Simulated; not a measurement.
# RbRh2As2, a composed functional: a self-consistent calculation at fixed positions

Program: an electronic-structure code (development build), plane waves with its own PAW datasets. The cell is a known structure type with other elements put in, then strained and with its atoms displaced. It was generated, and needn't be a real material.

## Input

Lengths are in Å, energies in eV and positions fractional. Keys for the starting density, mixing and convergence are left out.

```yaml
crystal:
  lattice:
    - [0.060344, 3.938061, -0.046385]
    - [3.91041, 0.060344, -0.075438]
    - [2.111489, 2.076746, -6.918605]
  atoms:
    - { symbol: Rb, position: [0.064013, 0.045273, 0.973677], spin: 0.0 }
    - { symbol: Rh, position: [0.704121, 0.287611, 0.527852], spin: 1.0 }
    - { symbol: Rh, position: [0.282277, 0.757409, 0.461155], spin: 1.0 }
    - { symbol: As, position: [0.42167, 0.418098, 0.304743], spin: 0.0 }
    - { symbol: As, position: [0.561142, 0.679789, 0.757887], spin: 0.0 }
kpoints:
  mp_grid: { grid: [3, 3, 2], shift: [0, 0, 0] }
magnetization:
  spin_polarized: true
scf:
  occupations: { method: gaussian, width: 0.2818 }
hamiltonian:
  pseudopotentials: { kind: paw }
  xc:
    exchange: hjs_pbesol
    correlation: pbesol
    exx: { coeff: 0.226, omega: 0.166 }
basis:
  ecutwfc: 420
```

## Result

The hybrid ran on the mesh above. Its free energy and density were then corrected to a 5×5×3 mesh, by adding the change that a PBEsol run showed between the two meshes.

- Free energy: -25594.6899 eV per cell, -5118.9380 eV per atom (its zero depends on the PAW datasets)
- Valence electrons: 73
- k-points at the start of the run: 10
- Spin: collinear, with every site's spin moment under 0.01 μB

Electrons near each atom are the smooth valence density's integral over a sphere (radii in Å: Rb 1.40, Rh 1.40, As 1.40). The spheres may overlap, only waves up to 11 Å⁻¹ are summed, and the values aren't ionic charges.

| Atom | Electrons |
|---|---|
| Rb 1 | 7.56 |
| Rh 2 | 16.56 |
| Rh 3 | 16.79 |
| As 4 | 15.09 |
| As 5 | 14.09 |

Long-wave Fourier components of the smooth valence density, as its integral over the cell times exp(-iG·r), in electrons:

| h k l | d, Å | Re | Im |
|---|---|---|---|
| 0 0 1 | 6.853 | -26.8 | 1.01 |
| 1 0 1 | 3.805 | -0.36 | -0.28 |
| 0 1 1 | 3.795 | 0.36 | 5.40 |
| 1 0 0 | 3.761 | -21.9 | -3.47 |
| 0 1 0 | 3.721 | -12.0 | 3.57 |
| 0 0 2 | 3.426 | 6.79 | 11.1 |
| 0 1 2 | 3.025 | 6.72 | -10.3 |
| 1 0 2 | 3.015 | 26.6 | -6.51 |
| 1 0 -1 | 2.950 | 23.3 | 0.61 |
| 0 1 -1 | 2.916 | 17.3 | -3.07 |
| 1 1 1 | 2.816 | -1.36 | -8.19 |
| 1 -1 0 | 2.732 | 1.72 | 2.41 |
| 1 1 2 | 2.644 | 13.3 | 4.65 |
| 1 1 0 | 2.566 | 26.1 | -5.16 |

This state isn't known to be the ground state.
